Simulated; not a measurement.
# Pb4Cd4Ba2, PBE: a self-consistent calculation at fixed positions

Program: an electronic-structure code (development build), plane waves with its own PAW datasets. The cell is a known structure type with other elements put in, then strained and with its atoms displaced. It was generated, and needn't be a real material.

## Input

Lengths are in Å, energies in eV and positions fractional. Keys for the starting density, mixing and convergence are left out.

```yaml
crystal:
  lattice:
    - [5.083075, 0.005047, -0.028902]
    - [0.005047, 5.18894, -0.014761]
    - [-0.069822, -0.035658, 12.297861]
  atoms:
    - { symbol: Pb, position: [0.965292, 0.438884, 0.872374] }
    - { symbol: Pb, position: [0.525148, 0.996559, 0.138191] }
    - { symbol: Cd, position: [0.99541, 0.454816, 0.614698] }
    - { symbol: Cd, position: [0.517509, 0.978325, 0.383815] }
    - { symbol: Ba, position: [0.01017, 0.507296, 0.244248] }
    - { symbol: Ba, position: [0.498177, 0.937269, 0.762877] }
    - { symbol: Pb, position: [0.035753, 0.001673, 0.505111] }
    - { symbol: Pb, position: [0.484771, 0.502588, 0.509239] }
    - { symbol: Cd, position: [0.983239, 0.028094, 6.1e-05] }
    - { symbol: Cd, position: [0.478393, 0.473825, 0.989184] }
kpoints:
  mp_grid: { grid: [4, 4, 2], shift: [0.5, 0.0, 0.0] }
magnetization:
  spin_polarized: false
scf:
  occupations: { method: fermi_dirac }
  lower_state_search: "off"
hamiltonian:
  pseudopotentials: { kind: paw }
  xc: pbe
basis:
  ecutwfc: 420
```

## Result

- Free energy: -92544.9300 eV per cell, -9254.4930 eV per atom (its zero depends on the PAW datasets)
- Energy extrapolated to zero smearing: -92544.8690 eV per cell
- Valence electrons: 156
- k-points at the start of the run: 16
- Spin: not polarised

Electrons near each atom are the smooth valence density's integral over a sphere (radii in Å: Pb 1.40, Cd 1.40, Ba 1.40). The spheres may overlap, only waves up to 11 Å⁻¹ are summed, and the values aren't ionic charges.

| Atom | Electrons |
|---|---|
| Pb 1 | 12.14 |
| Pb 2 | 12.07 |
| Cd 3 | 18.82 |
| Cd 4 | 18.76 |
| Ba 5 | 7.32 |
| Ba 6 | 7.32 |
| Pb 7 | 12.11 |
| Pb 8 | 12.10 |
| Cd 9 | 18.76 |
| Cd 10 | 18.71 |

Long-wave Fourier components of the smooth valence density, as its integral over the cell times exp(-iG·r), in electrons:

| h k l | d, Å | Re | Im |
|---|---|---|---|
| 0 0 1 | 12.297 | 2.05 | 1.76 |
| 0 0 2 | 6.149 | 46.7 | 1.13 |
| 0 1 0 | 5.189 | 0.81 | -9.34 |
| 1 0 0 | 5.083 | -0.21 | 2.00 |
| 0 1 -1 | 4.790 | -5.85 | 20.4 |
| 0 1 1 | 4.771 | 5.75 | -33.1 |
| 1 0 -1 | 4.716 | -0.20 | -20.4 |
| 1 0 1 | 4.679 | 0.79 | 27.9 |
| 0 0 3 | 4.099 | 12.8 | 7.75 |
| 0 1 -2 | 3.977 | 1.71 | -19.3 |
| 0 1 2 | 3.954 | -3.55 | 3.99 |
| 1 0 -2 | 3.940 | 3.36 | 12.1 |
| 1 0 2 | 3.896 | -0.28 | -18.3 |
| 1 1 0 | 3.635 | -7.16 | -8.16 |

This state isn't known to be the ground state.
